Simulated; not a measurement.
# BaTiO3, r2SCAN: a self-consistent calculation at fixed positions

Program: an electronic-structure code (development build), plane waves with its own PAW datasets. The cell matches entry 9014074 of the Crystallography Open Database, at 0.990 times its volume per atom.

## Input

Lengths are in Å, energies in eV and positions fractional. Keys for the starting density, mixing and convergence are left out.

```yaml
crystal:
  lattice:
    - [3.9915085, 0.0, 0.0]
    - [0.01009764, 3.99149853, 0.0]
    - [0.01009764, 0.0100777, 3.9914786]
  atoms:
    - { symbol: Ba, position: [0.0, 0.0, 0.0] }
    - { symbol: Ti, position: [0.487, 0.487, 0.487] }
    - { symbol: O, position: [0.5092, 0.5092, 0.0189] }
    - { symbol: O, position: [0.0189, 0.5092, 0.5092] }
    - { symbol: O, position: [0.5092, 0.0189, 0.5092] }
kpoints:
  mp_grid: { grid: [5, 5, 5], shift: [0.0, 0.0, 0.0] }
magnetization:
  spin_polarized: false
scf:
  occupations: { method: fermi_dirac, width: 0.0102 }
  lower_state_search: "off"
hamiltonian:
  pseudopotentials: { kind: paw }
  xc: r2scan
basis:
  ecutwfc: 500
```

## Result

- Free energy: -10183.8213 eV per cell, -2036.7643 eV per atom (its zero depends on the PAW datasets)
- Energy extrapolated to zero smearing: -10183.8213 eV per cell
- Valence electrons: 40
- k-points at the start of the run: 19
- Spin: not polarised

Electrons near each atom are the smooth valence density's integral over a sphere (radii in Å: Ba 1.40, Ti 1.40, O 0.95). The spheres may overlap, only waves up to 11 Å⁻¹ are summed, and the values aren't ionic charges.

| Atom | Electrons |
|---|---|
| Ba 1 | 7.44 |
| Ti 2 | 11.93 |
| O 3 | 5.76 |
| O 4 | 5.76 |
| O 5 | 5.76 |

Long-wave Fourier components of the smooth valence density, as its integral over the cell times exp(-iG·r), in electrons:

| h k l | d, Å | Re | Im |
|---|---|---|---|
| 0 0 1 | 3.991 | -8.53 | -0.74 |
| 0 1 0 | 3.991 | -8.53 | -0.74 |
| 1 0 0 | 3.991 | -8.53 | -0.74 |
| 0 1 1 | 2.826 | 5.50 | 2.19 |
| 1 0 1 | 2.826 | 5.50 | 2.19 |
| 1 1 0 | 2.826 | 5.50 | 2.19 |
| 0 1 -1 | 2.819 | 5.47 | 0.00 |
| 1 0 -1 | 2.819 | 5.47 | 0.00 |
| 1 -1 0 | 2.819 | 5.47 | 0.00 |
| 1 1 1 | 2.310 | 6.97 | -3.99 |
| 1 1 -1 | 2.303 | 7.03 | -1.33 |
| 1 -1 -1 | 2.303 | 7.03 | 1.33 |
| 1 -1 1 | 2.303 | 7.03 | -1.33 |
| 0 0 2 | 1.996 | 14.6 | -0.68 |

This state isn't known to be the ground state.
